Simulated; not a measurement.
# Ir2W2F8, a composed functional: a self-consistent calculation at fixed positions

Program: an electronic-structure code (development build), plane waves with its own PAW datasets. The cell is a known structure type with other elements put in, at an estimated volume. It was generated, and needn't be a real material.

## Input

Lengths are in Å, energies in eV and positions fractional. Keys for the starting density, mixing and convergence are left out.

```yaml
crystal:
  lattice:
    - [4.973515, 0.0, 0.0]
    - [0.573623, 6.160097, 0.0]
    - [-0.135049, -0.110225, 5.225743]
  atoms:
    - { symbol: Ir, position: [0.4977, 0.6621, 0.2458] }
    - { symbol: Ir, position: [0.5023, 0.3379, 0.7542] }
    - { symbol: W, position: [0.01607, 0.1769, 0.25208] }
    - { symbol: W, position: [0.98393, 0.8231, 0.74792] }
    - { symbol: F, position: [0.2526, 0.358, 0.4232] }
    - { symbol: F, position: [0.7474, 0.642, 0.5768] }
    - { symbol: F, position: [0.2178, 0.888, 0.4306] }
    - { symbol: F, position: [0.7822, 0.112, 0.5694] }
    - { symbol: F, position: [0.7388, 0.387, 0.0941] }
    - { symbol: F, position: [0.2612, 0.613, 0.9059] }
    - { symbol: F, position: [0.7763, 0.904, 0.0613] }
    - { symbol: F, position: [0.2237, 0.096, 0.9387] }
kpoints:
  mp_grid: { grid: [4, 3, 4], shift: [0.5, 0.5, 0.5] }
magnetization:
  spin_polarized: false
scf:
  occupations: { method: methfessel_paxton, width: 0.0345 }
  lower_state_search: "off"
hamiltonian:
  pseudopotentials: { kind: paw }
  xc: { exchange: r2scan, correlation: pbesol }
basis:
  ecutwfc: 500
```

## Result

- Free energy: -51218.0753 eV per cell, -4268.1729 eV per atom (its zero depends on the PAW datasets)
- Energy extrapolated to zero smearing: -51218.0749 eV per cell
- Valence electrons: 118
- k-points at the start of the run: 24
- Spin: not polarised

Electrons near each atom are the smooth valence density's integral over a sphere (radii in Å: Ir 1.40, W 1.40, F 0.96). The spheres may overlap, only waves up to 11 Å⁻¹ are summed, and the values aren't ionic charges.

| Atom | Electrons |
|---|---|
| Ir 1 | 15.82 |
| Ir 2 | 15.82 |
| W 3 | 12.70 |
| W 4 | 12.70 |
| F 5 | 6.82 |
| F 6 | 6.82 |
| F 7 | 6.79 |
| F 8 | 6.79 |
| F 9 | 6.81 |
| F 10 | 6.81 |
| F 11 | 6.77 |
| F 12 | 6.77 |

Long-wave Fourier components of the smooth valence density, as its integral over the cell times exp(-iG·r), in electrons:

| h k l | d, Å | Re | Im |
|---|---|---|---|
| 0 1 0 | 6.159 | -2.55 | 0.00 |
| 0 0 1 | 5.226 | 0.03 | 0.00 |
| 1 0 0 | 4.951 | -2.83 | 0.00 |
| 1 1 0 | 4.045 | 23.5 | 0.00 |
| 0 1 -1 | 4.027 | -1.87 | 0.00 |
| 0 1 1 | 3.944 | 1.20 | 0.00 |
| 1 -1 0 | 3.696 | 26.4 | 0.00 |
| 1 0 -1 | 3.637 | -0.13 | 0.00 |
| 1 0 1 | 3.552 | -3.18 | 0.00 |
| 1 1 -1 | 3.252 | 34.9 | 0.00 |
| 1 1 1 | 3.148 | -30.4 | 0.00 |
| 0 2 0 | 3.079 | -13.2 | 0.00 |
| 1 -1 -1 | 3.025 | -28.3 | 0.00 |
| 1 -1 1 | 3.010 | 25.8 | 0.00 |

This state isn't known to be the ground state.
